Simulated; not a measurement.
# Pb2Au2Ho2, PBE: a self-consistent calculation at fixed positions

Program: an electronic-structure code (development build), plane waves with its own PAW datasets. The cell is strained, with displaced atoms. It was generated, and needn't be a real material.

## Input

Lengths are in Å, energies in eV and positions fractional. Keys for the starting density, mixing and convergence are left out.

```yaml
crystal:
  lattice:
    - [-3.380324, -0.07569, 3.243629]
    - [3.474085, -0.00966, 3.33739]
    - [0.06603, 6.684665, -0.08535]
  atoms:
    - { symbol: Pb, position: [0.978329, 0.968694, 0.982338] }
    - { symbol: Pb, position: [0.495125, 0.484745, 0.492223] }
    - { symbol: Au, position: [0.946491, 0.477262, 0.2365] }
    - { symbol: Au, position: [0.489444, 0.998274, 0.738386] }
    - { symbol: Ho, position: [0.989675, 0.997361, 0.532703], spin: 4.0 }
    - { symbol: Ho, position: [0.495725, 0.484354, 0.971465], spin: 4.0 }
kpoints:
  mp_grid: { grid: [4, 4, 3], shift: [0.0, 0.0, 0.0] }
magnetization:
  spin_polarized: true
scf:
  occupations: { method: fermi_dirac }
hamiltonian:
  pseudopotentials: { kind: paw }
  xc: pbe
basis:
  ecutwfc: 420
```

## Result

- Free energy: -72752.8998 eV per cell, -12125.4833 eV per atom (its zero depends on the PAW datasets)
- Energy extrapolated to zero smearing: -72752.7876 eV per cell
- Valence electrons: 108
- k-points at the start of the run: 26
- Spin: collinear
- Total spin moment of the cell: about 7.3 μB

Electrons near each atom are the smooth valence density's integral over a sphere (radii in Å: Pb 1.40, Au 1.40, Ho 1.40). The spheres may overlap, only waves up to 11 Å⁻¹ are summed, and the values aren't ionic charges. The spin moments are the program's own, from other spheres that don't overlap.

| Atom | Electrons | Spin moment, μB |
|---|---|---|
| Pb 1 | 12.20 | 0.01 |
| Pb 2 | 12.19 | 0.01 |
| Au 3 | 17.98 | 0.00 |
| Au 4 | 18.15 | 0.00 |
| Ho 5 | 18.98 | 3.59 |
| Ho 6 | 18.95 | 3.60 |

Long-wave Fourier components of the smooth valence density, as its integral over the cell times exp(-iG·r), in electrons:

| h k l | d, Å | Re | Im |
|---|---|---|---|
| 0 0 1 | 6.682 | 0.24 | 7.94 |
| 0 1 0 | 4.813 | 0.10 | -2.40 |
| 1 0 0 | 4.679 | -0.95 | 5.83 |
| 0 1 -1 | 3.915 | -12.2 | -29.3 |
| 0 1 1 | 3.896 | -16.6 | 30.7 |
| 1 0 -1 | 3.892 | -15.2 | 26.1 |
| 1 0 1 | 3.776 | -4.66 | -24.4 |
| 1 -1 0 | 3.426 | 20.5 | -4.65 |
| 0 0 2 | 3.341 | 17.9 | -2.11 |
| 1 1 0 | 3.289 | 20.6 | -0.15 |
| 1 -1 -1 | 3.074 | 1.45 | -7.30 |
| 1 -1 1 | 3.024 | -1.65 | 3.75 |
| 1 1 -1 | 2.982 | 4.82 | -2.63 |
| 1 1 1 | 2.921 | -5.52 | 5.85 |

This state isn't known to be the ground state. An open f shell has many self-consistent states, and a run often ends in a higher one.
